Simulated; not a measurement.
# MnCd3, PBEsol: a self-consistent calculation at fixed positions

Program: an electronic-structure code (development build), plane waves with its own PAW datasets. The cell is a known structure type with other elements put in, at an estimated volume. It was generated, and needn't be a real material.

## Input

Lengths are in Å, energies in eV and positions fractional. Keys for the starting density, mixing and convergence are left out.

```yaml
crystal:
  lattice:
    - [4.501886, 0.0, 0.0]
    - [0.0, 4.501886, 0.0]
    - [0.0, 0.0, 4.501886]
  atoms:
    - { symbol: Mn, position: [0.0, 0.0, 0.0] }
    - { symbol: Cd, position: [0.0, 0.5, 0.5] }
    - { symbol: Cd, position: [0.5, 0.0, 0.5] }
    - { symbol: Cd, position: [0.5, 0.5, 0.0] }
kpoints:
  mp_grid: { grid: [4, 4, 4], shift: [0.5, 0.5, 0.5] }
magnetization:
  spin_polarized: false
scf:
  occupations: { method: gaussian, width: 0.0175 }
  lower_state_search: "off"
hamiltonian:
  pseudopotentials: { kind: paw }
  xc: pbesol
basis:
  ecutwfc: 420
```

## Result

- Free energy: -28417.7358 eV per cell, -7104.4339 eV per atom (its zero depends on the PAW datasets)
- Energy extrapolated to zero smearing: -28417.7351 eV per cell
- Valence electrons: 75
- k-points at the start of the run: 4
- Spin: not polarised

Electrons near each atom are the smooth valence density's integral over a sphere (radii in Å: Mn 1.40, Cd 1.40). The spheres may overlap, only waves up to 11 Å⁻¹ are summed, and the values aren't ionic charges.

| Atom | Electrons |
|---|---|
| Mn 1 | 13.88 |
| Cd 2 | 18.64 |
| Cd 3 | 18.64 |
| Cd 4 | 18.64 |

Long-wave Fourier components of the smooth valence density, as its integral over the cell times exp(-iG·r), in electrons:

| h k l | d, Å | Re | Im |
|---|---|---|---|
| 0 0 1 | 4.502 | -3.93 | 0.00 |
| 0 1 0 | 4.502 | -3.93 | 0.00 |
| 1 0 0 | 4.502 | -3.93 | 0.00 |
| 0 1 1 | 3.183 | -3.28 | 0.00 |
| 0 1 -1 | 3.183 | -3.28 | 0.00 |
| 1 0 1 | 3.183 | -3.28 | 0.00 |
| 1 0 -1 | 3.183 | -3.28 | 0.00 |
| 1 1 0 | 3.183 | -3.28 | 0.00 |
| 1 -1 0 | 3.183 | -3.28 | 0.00 |
| 1 1 1 | 2.599 | 45.5 | 0.00 |
| 1 1 -1 | 2.599 | 45.5 | 0.00 |
| 1 -1 1 | 2.599 | 45.5 | 0.00 |
| 1 -1 -1 | 2.599 | 45.5 | 0.00 |
| 0 0 2 | 2.251 | 40.0 | 0.00 |

This state isn't known to be the ground state.
